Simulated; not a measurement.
# Tm4Pb2Ni4, PBEsol: a self-consistent calculation at fixed positions

Program: an electronic-structure code (development build), plane waves with its own PAW datasets. The cell is a known structure type with other elements put in, then strained and with its atoms displaced. It was generated, and needn't be a real material.

## Input

Lengths are in Å, energies in eV and positions fractional. Keys for the starting density, mixing and convergence are left out.

```yaml
crystal:
  lattice:
    - [7.846229, -0.05821, -0.122986]
    - [-0.05821, 7.914892, 0.14774]
    - [-0.057325, 0.068863, 3.50192]
  atoms:
    - { symbol: Tm, position: [0.181309, 0.664531, 0.512214] }
    - { symbol: Tm, position: [0.328329, 0.167687, 0.497903] }
    - { symbol: Tm, position: [0.836757, 0.335527, 0.51657] }
    - { symbol: Tm, position: [0.672131, 0.826997, 0.507309] }
    - { symbol: Pb, position: [0.005243, 0.999345, 0.995879] }
    - { symbol: Pb, position: [0.489265, 0.49952, 0.985608] }
    - { symbol: Ni, position: [0.375802, 0.878169, 0.009941] }
    - { symbol: Ni, position: [0.132948, 0.361353, 0.01686] }
    - { symbol: Ni, position: [0.620131, 0.138578, 0.005637] }
    - { symbol: Ni, position: [0.875487, 0.627541, 0.002308] }
kpoints:
  mp_grid: { grid: [3, 3, 5], shift: [0.5, 0.0, 0.5] }
magnetization:
  spin_polarized: false
scf:
  occupations: { method: gaussian, width: 0.0755 }
  lower_state_search: "off"
hamiltonian:
  pseudopotentials: { kind: paw }
  xc: pbesol
basis:
  ecutwfc: 420
```

## Result

- Free energy: -97912.7406 eV per cell, -9791.2741 eV per atom (its zero depends on the PAW datasets)
- Energy extrapolated to zero smearing: -97912.6237 eV per cell
- Valence electrons: 192
- k-points at the start of the run: 23
- Spin: not polarised

Electrons near each atom are the smooth valence density's integral over a sphere (radii in Å: Tm 1.40, Pb 1.40, Ni 1.38). The spheres may overlap, only waves up to 11 Å⁻¹ are summed, and the values aren't ionic charges.

| Atom | Electrons |
|---|---|
| Tm 1 | 20.88 |
| Tm 2 | 20.92 |
| Tm 3 | 20.87 |
| Tm 4 | 20.88 |
| Pb 5 | 12.04 |
| Pb 6 | 12.06 |
| Ni 7 | 17.40 |
| Ni 8 | 17.45 |
| Ni 9 | 17.38 |
| Ni 10 | 17.39 |

Long-wave Fourier components of the smooth valence density, as its integral over the cell times exp(-iG·r), in electrons:

| h k l | d, Å | Re | Im |
|---|---|---|---|
| 0 1 0 | 7.910 | -0.93 | -1.69 |
| 1 0 0 | 7.843 | -1.12 | -3.33 |
| 1 -1 0 | 5.608 | -25.8 | -0.13 |
| 1 1 0 | 5.531 | -29.2 | -1.63 |
| 0 2 0 | 3.955 | -22.6 | -0.53 |
| 2 0 0 | 3.921 | -21.5 | 3.11 |
| 1 -2 0 | 3.551 | 11.4 | -3.17 |
| 2 -1 0 | 3.533 | -4.08 | 0.31 |
| 1 2 0 | 3.512 | -10.4 | -0.59 |
| 0 0 1 | 3.499 | 7.32 | 1.48 |
| 2 1 0 | 3.494 | 8.48 | -4.44 |
| 0 1 1 | 3.246 | 0.16 | -3.57 |
| 1 0 -1 | 3.233 | 1.70 | -1.09 |
| 1 0 1 | 3.158 | -2.99 | -0.11 |

This state isn't known to be the ground state.
